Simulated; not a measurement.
# K5SeSn, a composed functional: a self-consistent calculation at fixed positions

Program: an electronic-structure code (development build), plane waves with its own PAW datasets. The system is an isolated atom, molecule or cluster in a periodic box.

## Input

Lengths are in Å, energies in eV and positions fractional. Keys for the starting density, mixing and convergence are left out.

```yaml
crystal:
  lattice:
    - [15.827015, 0.0, 0.0]
    - [0.0, 14.401295, 0.0]
    - [0.0, 0.0, 21.871145]
  atoms:
    - { symbol: K, position: [0.488032604, 0.491584113, 0.495497121] }
    - { symbol: K, position: [0.56000854, 0.418801061, 0.361983476] }
    - { symbol: K, position: [0.388419222, 0.562487935, 0.633274223] }
    - { symbol: K, position: [0.311694255, 0.632132648, 0.774443005] }
    - { symbol: K, position: [0.642933705, 0.342551806, 0.225556995] }
    - { symbol: Se, position: [0.688305745, 0.498637404, 0.475697207] }
    - { symbol: Sn, position: [0.673271534, 0.657448194, 0.518094985] }
kpoints:
  mp_grid: { grid: [1, 1, 1], shift: [0.0, 0.0, 0.0] }
magnetization:
  spin_polarized: true
scf:
  occupations: { method: fermi_dirac }
hamiltonian:
  pseudopotentials: { kind: paw }
  xc: { exchange: pbe, correlation: pbe }
basis:
  ecutwfc: 420
```

## Result

- Free energy: -19179.2591 eV per cell, -2739.8942 eV per atom (its zero depends on the PAW datasets)
- Energy extrapolated to zero smearing: -19179.1588 eV per cell
- Valence electrons: 75
- k-points at the start of the run: 1
- Spin: collinear
- Total spin moment of the cell: about -1.0 μB

Electrons near each atom are the smooth valence density's integral over a sphere (radii in Å: K 1.40, Se 1.40, Sn 1.40). The spheres may overlap, only waves up to 11 Å⁻¹ are summed, and the values aren't ionic charges. The spin moments are the program's own, from other spheres that don't overlap.

| Atom | Electrons | Spin moment, μB |
|---|---|---|
| K 1 | 7.83 | -0.01 |
| K 2 | 7.82 | 0.00 |
| K 3 | 7.82 | 0.00 |
| K 4 | 7.80 | -0.01 |
| K 5 | 7.80 | 0.00 |
| Se 6 | 14.97 | -0.05 |
| Sn 7 | 12.13 | -0.13 |

Long-wave Fourier components of the smooth valence density, as its integral over the cell times exp(-iG·r), in electrons:

| h k l | d, Å | Re | Im |
|---|---|---|---|
| 0 0 1 | 21.871 | -47.5 | -1.28 |
| 1 0 0 | 15.827 | -44.3 | 22.7 |
| 0 1 0 | 14.401 | -58.0 | 9.07 |
| 1 0 1 | 12.822 | 50.4 | -20.6 |
| 1 0 -1 | 12.822 | 7.13 | -28.1 |
| 0 1 1 | 12.028 | 19.8 | -9.71 |
| 0 1 -1 | 12.028 | 59.9 | -10.8 |
| 0 0 2 | 10.936 | 18.0 | 2.02 |
| 1 1 0 | 10.652 | 40.1 | -17.8 |
| 1 -1 0 | 10.652 | 30.4 | -15.1 |
| 1 1 1 | 9.576 | -19.7 | 20.1 |
| 1 1 -1 | 9.576 | -11.9 | 25.5 |
| 1 -1 1 | 9.576 | -61.0 | 12.8 |
| 1 -1 -1 | 9.576 | -6.05 | 16.3 |

This state isn't known to be the ground state.
